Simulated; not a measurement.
# Ni2S2Tl, r2SCAN: a self-consistent calculation at fixed positions

Program: an electronic-structure code (development build), plane waves with its own PAW datasets. The cell is strained, with displaced atoms. It was generated, and needn't be a real material.

## Input

Lengths are in Å, energies in eV and positions fractional. Keys for the starting density, mixing and convergence are left out.

```yaml
crystal:
  lattice:
    - [-0.095293, 3.697019, 0.006058]
    - [3.679607, -0.095293, -0.075013]
    - [1.918464, 1.790662, -6.532691]
  atoms:
    - { symbol: Ni, position: [0.751587, 0.224249, 0.505386] }
    - { symbol: Ni, position: [0.327181, 0.788592, 0.484532] }
    - { symbol: S, position: [0.415521, 0.438773, 0.252016] }
    - { symbol: S, position: [0.629688, 0.579484, 0.707986] }
    - { symbol: Tl, position: [0.962734, 0.930849, 0.01313] }
kpoints:
  mp_grid: { grid: [5, 5, 3], shift: [0.0, 0.0, 0.0] }
magnetization:
  spin_polarized: false
scf:
  occupations: { method: tetrahedron }
  lower_state_search: "off"
hamiltonian:
  pseudopotentials: { kind: paw }
  xc: r2scan
basis:
  ecutwfc: 500
```

## Result

- Free energy: -24961.4383 eV per cell, -4992.2877 eV per atom (its zero depends on the PAW datasets)
- Valence electrons: 61
- k-points at the start of the run: 38
- Spin: not polarised

Electrons near each atom are the smooth valence density's integral over a sphere (radii in Å: Ni 1.38, S 1.32, Tl 1.40). The spheres may overlap, only waves up to 11 Å⁻¹ are summed, and the values aren't ionic charges.

| Atom | Electrons |
|---|---|
| Ni 1 | 17.85 |
| Ni 2 | 17.89 |
| S 3 | 5.44 |
| S 4 | 5.48 |
| Tl 5 | 11.27 |

Long-wave Fourier components of the smooth valence density, as its integral over the cell times exp(-iG·r), in electrons:

| h k l | d, Å | Re | Im |
|---|---|---|---|
| 0 0 1 | 6.494 | -23.8 | -2.13 |
| 0 1 1 | 3.572 | 1.66 | 2.71 |
| 1 0 0 | 3.554 | -3.99 | 4.25 |
| 1 0 1 | 3.551 | 9.56 | 0.21 |
| 0 1 0 | 3.499 | 7.20 | 3.42 |
| 0 0 2 | 3.247 | 29.8 | -0.90 |
| 0 1 2 | 2.858 | 12.8 | 2.69 |
| 1 0 -1 | 2.812 | 16.9 | -1.12 |
| 1 0 2 | 2.808 | 7.81 | 1.43 |
| 0 1 -1 | 2.748 | 0.89 | 3.07 |
| 1 -1 0 | 2.675 | -15.1 | 3.75 |
| 1 1 1 | 2.540 | -14.6 | 8.75 |
| 1 -1 -1 | 2.500 | 28.1 | -6.20 |
| 1 -1 1 | 2.447 | 29.5 | -5.77 |

This state isn't known to be the ground state.
